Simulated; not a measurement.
# Ga9Ni3Tm3, a composed functional: a self-consistent calculation at fixed positions

Program: an electronic-structure code (development build), plane waves with its own PAW datasets. The cell is a known structure type with other elements put in, at an estimated volume. It was generated, and needn't be a real material.

## Input

Lengths are in Å, energies in eV and positions fractional. Keys for the starting density, mixing and convergence are left out.

```yaml
crystal:
  lattice:
    - [6.26239865, 0.0, 0.0]
    - [0.0, 6.26239865, 0.0]
    - [0.0, 0.0, 6.26239865]
  atoms:
    - { symbol: Ga, position: [0.5, 0.5, 0.5] }
    - { symbol: Ga, position: [0.2113, 0.2113, 0.2113] }
    - { symbol: Ga, position: [0.7887, 0.2113, 0.2113] }
    - { symbol: Ga, position: [0.7887, 0.7887, 0.2113] }
    - { symbol: Ga, position: [0.2113, 0.7887, 0.2113] }
    - { symbol: Ga, position: [0.2113, 0.7887, 0.7887] }
    - { symbol: Ga, position: [0.7887, 0.7887, 0.7887] }
    - { symbol: Ga, position: [0.7887, 0.2113, 0.7887] }
    - { symbol: Ga, position: [0.2113, 0.2113, 0.7887] }
    - { symbol: Ni, position: [0.5, 0.0, 0.0] }
    - { symbol: Ni, position: [0.0, 0.5, 0.0] }
    - { symbol: Ni, position: [0.0, 0.0, 0.5] }
    - { symbol: Tm, position: [0.0, 0.5, 0.5] }
    - { symbol: Tm, position: [0.5, 0.0, 0.5] }
    - { symbol: Tm, position: [0.5, 0.5, 0.0] }
kpoints:
  mp_grid: { grid: [3, 3, 3], shift: [0.5, 0.5, 0.5] }
magnetization:
  spin_polarized: false
scf:
  occupations: { method: fermi_dirac, width: 0.0231 }
  lower_state_search: "off"
hamiltonian:
  pseudopotentials: { kind: paw }
  xc:
    exchange: { pbe: { weight: 1.0, kappa: 0.471, mu: 0.1743 } }
    correlation: { pbe: { weight: 1.0, beta: 0.0891 } }
basis:
  ecutwfc: 420
```

## Result

- Free energy: -89711.5196 eV per cell, -5980.7680 eV per atom (its zero depends on the PAW datasets)
- Energy extrapolated to zero smearing: -89711.4701 eV per cell
- Valence electrons: 240
- k-points at the start of the run: 4
- Spin: not polarised

Electrons near each atom are the smooth valence density's integral over a sphere (radii in Å: Ga 1.40, Ni 1.38, Tm 1.40). The spheres may overlap, only waves up to 11 Å⁻¹ are summed, and the values aren't ionic charges.

| Atom | Electrons |
|---|---|
| Ga 1 | 12.00 |
| Ga 2 | 12.22 |
| Ga 3 | 12.22 |
| Ga 4 | 12.22 |
| Ga 5 | 12.22 |
| Ga 6 | 12.22 |
| Ga 7 | 12.22 |
| Ga 8 | 12.22 |
| Ga 9 | 12.22 |
| Ni 10 | 17.88 |
| Ni 11 | 17.88 |
| Ni 12 | 17.88 |
| Tm 13 | 21.08 |
| Tm 14 | 21.08 |
| Tm 15 | 21.08 |

Long-wave Fourier components of the smooth valence density, as its integral over the cell times exp(-iG·r), in electrons:

| h k l | d, Å | Re | Im |
|---|---|---|---|
| 0 0 1 | 6.262 | 6.94 | 0.00 |
| 0 1 0 | 6.262 | 6.94 | 0.00 |
| 1 0 0 | 6.262 | 6.94 | 0.00 |
| 0 1 1 | 4.428 | -18.9 | 0.00 |
| 0 1 -1 | 4.428 | -18.9 | 0.00 |
| 1 0 1 | 4.428 | -18.9 | 0.00 |
| 1 0 -1 | 4.428 | -18.9 | 0.00 |
| 1 1 0 | 4.428 | -18.9 | 0.00 |
| 1 -1 0 | 4.428 | -18.9 | 0.00 |
| 1 1 1 | 3.616 | -0.99 | 0.00 |
| 1 1 -1 | 3.616 | -0.99 | 0.00 |
| 1 -1 1 | 3.616 | -0.99 | 0.00 |
| 1 -1 -1 | 3.616 | -0.99 | 0.00 |
| 0 0 2 | 3.131 | 33.7 | 0.00 |

This state isn't known to be the ground state.
